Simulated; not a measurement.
# Se8Sr4Ge2, r2SCAN: a self-consistent calculation at fixed positions

Program: an electronic-structure code (development build), plane waves with its own PAW datasets. The cell is a slab in vacuum. It was generated, and needn't be a real material.

## Input

Lengths are in Å, energies in eV and positions fractional. Keys for the starting density, mixing and convergence are left out.

```yaml
crystal:
  lattice:
    - [10.274291, 0.0, 0.0]
    - [0.078874, 6.461751, 0.0]
    - [0.0, 0.0, 18.655832]
  atoms:
    - { symbol: Se, position: [0.458814, 0.020327, 0.133904] }
    - { symbol: Se, position: [0.565307, 0.271728, 0.328466] }
    - { symbol: Se, position: [0.082185, 0.020958, 0.127008] }
    - { symbol: Se, position: [0.95818, 0.259726, 0.321473] }
    - { symbol: Sr, position: [0.780177, 0.172537, 0.200324] }
    - { symbol: Sr, position: [0.268287, 0.624743, 0.065355] }
    - { symbol: Se, position: [0.778559, 0.681032, 0.168859] }
    - { symbol: Se, position: [0.289101, 0.449875, 0.207909] }
    - { symbol: Ge, position: [0.738312, 0.738806, 0.03091] }
    - { symbol: Ge, position: [0.24799, 0.129727, 0.185016] }
    - { symbol: Se, position: [0.731574, 0.054357, 0.026528] }
    - { symbol: Se, position: [0.295595, 0.897779, 0.322269] }
    - { symbol: Sr, position: [0.040218, 0.746768, 0.267798] }
    - { symbol: Sr, position: [0.536536, 0.676847, 0.275424] }
kpoints:
  mp_grid: { grid: [2, 3, 1], shift: [0.0, 0.0, 0.0] }
magnetization:
  spin_polarized: false
scf:
  occupations: { method: fermi_dirac }
  lower_state_search: "off"
hamiltonian:
  pseudopotentials: { kind: paw }
  xc: r2scan
basis:
  ecutwfc: 500
```

## Result

- Free energy: -66662.0153 eV per cell, -4761.5725 eV per atom (its zero depends on the PAW datasets)
- Energy extrapolated to zero smearing: -66661.9034 eV per cell
- Valence electrons: 196
- k-points at the start of the run: 4
- Spin: not polarised

Electrons near each atom are the smooth valence density's integral over a sphere (radii in Å: Se 1.40, Sr 1.40, Ge 1.40). The spheres may overlap, only waves up to 11 Å⁻¹ are summed, and the values aren't ionic charges.

| Atom | Electrons |
|---|---|
| Se 1 | 14.94 |
| Se 2 | 14.83 |
| Se 3 | 15.21 |
| Se 4 | 14.82 |
| Sr 5 | 7.97 |
| Sr 6 | 7.91 |
| Se 7 | 15.05 |
| Se 8 | 15.26 |
| Ge 9 | 13.07 |
| Ge 10 | 13.31 |
| Se 11 | 15.28 |
| Se 12 | 14.88 |
| Sr 13 | 7.95 |
| Sr 14 | 8.01 |

Long-wave Fourier components of the smooth valence density, as its integral over the cell times exp(-iG·r), in electrons:

| h k l | d, Å | Re | Im |
|---|---|---|---|
| 0 0 1 | 18.656 | 55.7 | -145 |
| 1 0 0 | 10.274 | -8.18 | -0.51 |
| 0 0 2 | 9.328 | -51.6 | -41.2 |
| 1 0 1 | 8.999 | -17.1 | 20.0 |
| 1 0 -1 | 8.999 | 15.5 | 10.3 |
| 1 0 2 | 6.906 | -4.19 | 28.8 |
| 1 0 -2 | 6.906 | 3.18 | 34.0 |
| 0 1 0 | 6.462 | 34.1 | -3.73 |
| 0 0 3 | 6.219 | 9.05 | 2.03 |
| 0 1 1 | 6.106 | 12.1 | -1.07 |
| 0 1 -1 | 6.106 | 32.3 | 34.8 |
| 1 1 0 | 5.500 | -3.67 | -4.94 |
| 1 -1 0 | 5.440 | 6.51 | -2.32 |
| 1 0 3 | 5.320 | 3.90 | 27.3 |

This state isn't known to be the ground state.
